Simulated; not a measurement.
# Tl, PBE: a self-consistent calculation at fixed positions

Program: an electronic-structure code (development build), plane waves with its own PAW datasets. The system is an isolated atom, molecule or cluster in a periodic box.

## Input

Lengths are in Å, energies in eV and positions fractional. Keys for the starting density, mixing and convergence are left out.

```yaml
crystal:
  lattice:
    - [9.061268, 0.0, 0.0]
    - [0.0, 7.44437, 0.0]
    - [0.0, 0.0, 6.041787]
  atoms:
    - { symbol: Tl, position: [0.466609, 0.519121, 0.335687] }
kpoints:
  mp_grid: { grid: [1, 1, 1], shift: [0.0, 0.0, 0.0] }
magnetization:
  spin_polarized: false
scf:
  occupations: { method: fermi_dirac }
  lower_state_search: "off"
hamiltonian:
  pseudopotentials: { kind: paw }
  xc: pbe
basis:
  ecutwfc: 420
```

## Result

- Free energy: -11442.1939 eV per cell, -11442.1939 eV per atom (its zero depends on the PAW datasets)
- Energy extrapolated to zero smearing: -11442.0835 eV per cell
- Valence electrons: 13
- k-points at the start of the run: 1
- Spin: not polarised

Electrons near each atom are the smooth valence density's integral over a sphere (radii in Å: Tl 1.40). The spheres may overlap, only waves up to 11 Å⁻¹ are summed, and the values aren't ionic charges.

| Atom | Electrons |
|---|---|
| Tl 1 | 11.13 |

Long-wave Fourier components of the smooth valence density, as its integral over the cell times exp(-iG·r), in electrons:

| h k l | d, Å | Re | Im |
|---|---|---|---|
| 1 0 0 | 9.061 | -11.5 | -2.46 |
| 0 1 0 | 7.444 | -11.4 | 1.38 |
| 0 0 1 | 6.042 | -5.60 | -9.37 |
| 1 1 0 | 5.752 | 10.5 | 0.94 |
| 1 -1 0 | 5.752 | 9.98 | 3.42 |
| 1 0 1 | 5.027 | 3.25 | 9.54 |
| 1 0 -1 | 5.027 | 6.86 | -7.39 |
| 0 1 1 | 4.691 | 6.00 | 7.75 |
| 0 1 -1 | 4.691 | 3.98 | -8.95 |
| 2 0 0 | 4.531 | 8.49 | 3.79 |
| 1 1 1 | 4.166 | -3.95 | -8.21 |
| 1 1 -1 | 4.166 | -5.35 | 7.37 |
| 1 -1 1 | 4.166 | -1.89 | -8.92 |
| 1 -1 -1 | 4.166 | -6.95 | 5.89 |

This state isn't known to be the ground state.
